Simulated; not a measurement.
# P2Cu2Zn, r2SCAN: a self-consistent calculation at fixed positions

Program: an electronic-structure code (development build), plane waves with its own PAW datasets. The cell is a known structure type with other elements put in, then strained and with its atoms displaced. It was generated, and needn't be a real material.

## Input

Lengths are in Å, energies in eV and positions fractional. Keys for the starting density, mixing and convergence are left out.

```yaml
crystal:
  lattice:
    - [0.010055, 3.831656, -0.002029]
    - [3.704322, 0.010055, -0.017276]
    - [1.878412, 1.923348, -4.72547]
  atoms:
    - { symbol: P, position: [0.400461, 0.370036, 0.244306] }
    - { symbol: P, position: [0.557401, 0.545106, 0.802074] }
    - { symbol: Cu, position: [0.729974, 0.275077, 0.532497] }
    - { symbol: Cu, position: [0.261436, 0.731792, 0.486065] }
    - { symbol: Zn, position: [0.022886, 0.97979, 0.027927] }
kpoints:
  mp_grid: { grid: [5, 5, 4], shift: [0.5, 0.0, 0.5] }
magnetization:
  spin_polarized: false
scf:
  occupations: { method: fermi_dirac }
  lower_state_search: "off"
hamiltonian:
  pseudopotentials: { kind: paw }
  xc: r2scan
basis:
  ecutwfc: 500
```

## Result

- Free energy: -18105.2445 eV per cell, -3621.0489 eV per atom (its zero depends on the PAW datasets)
- Energy extrapolated to zero smearing: -18105.2252 eV per cell
- Valence electrons: 60
- k-points at the start of the run: 50
- Spin: not polarised

Electrons near each atom are the smooth valence density's integral over a sphere (radii in Å: P 1.39, Cu 1.40, Zn 1.40). The spheres may overlap, only waves up to 11 Å⁻¹ are summed, and the values aren't ionic charges.

| Atom | Electrons |
|---|---|
| P 1 | 5.23 |
| P 2 | 5.36 |
| Cu 3 | 19.25 |
| Cu 4 | 19.20 |
| Zn 5 | 11.13 |

Long-wave Fourier components of the smooth valence density, as its integral over the cell times exp(-iG·r), in electrons:

| h k l | d, Å | Re | Im |
|---|---|---|---|
| 0 0 1 | 4.716 | -22.2 | 0.01 |
| 1 0 1 | 3.551 | 4.20 | -2.80 |
| 1 0 0 | 3.549 | 1.75 | -1.97 |
| 0 1 1 | 3.459 | 14.6 | -1.52 |
| 0 1 0 | 3.437 | 0.99 | 0.20 |
| 1 1 1 | 2.670 | -16.9 | 0.58 |
| 1 -1 0 | 2.656 | -16.6 | -3.78 |
| 1 0 2 | 2.432 | 12.9 | -4.20 |
| 1 0 -1 | 2.429 | 14.4 | 0.94 |
| 0 1 2 | 2.408 | -2.35 | -0.17 |
| 0 1 -1 | 2.386 | 7.34 | 2.44 |
| 0 0 2 | 2.358 | 29.5 | -4.81 |
| 1 1 2 | 2.331 | 30.3 | -5.33 |
| 1 -1 -1 | 2.320 | 30.9 | 1.85 |

This state isn't known to be the ground state.
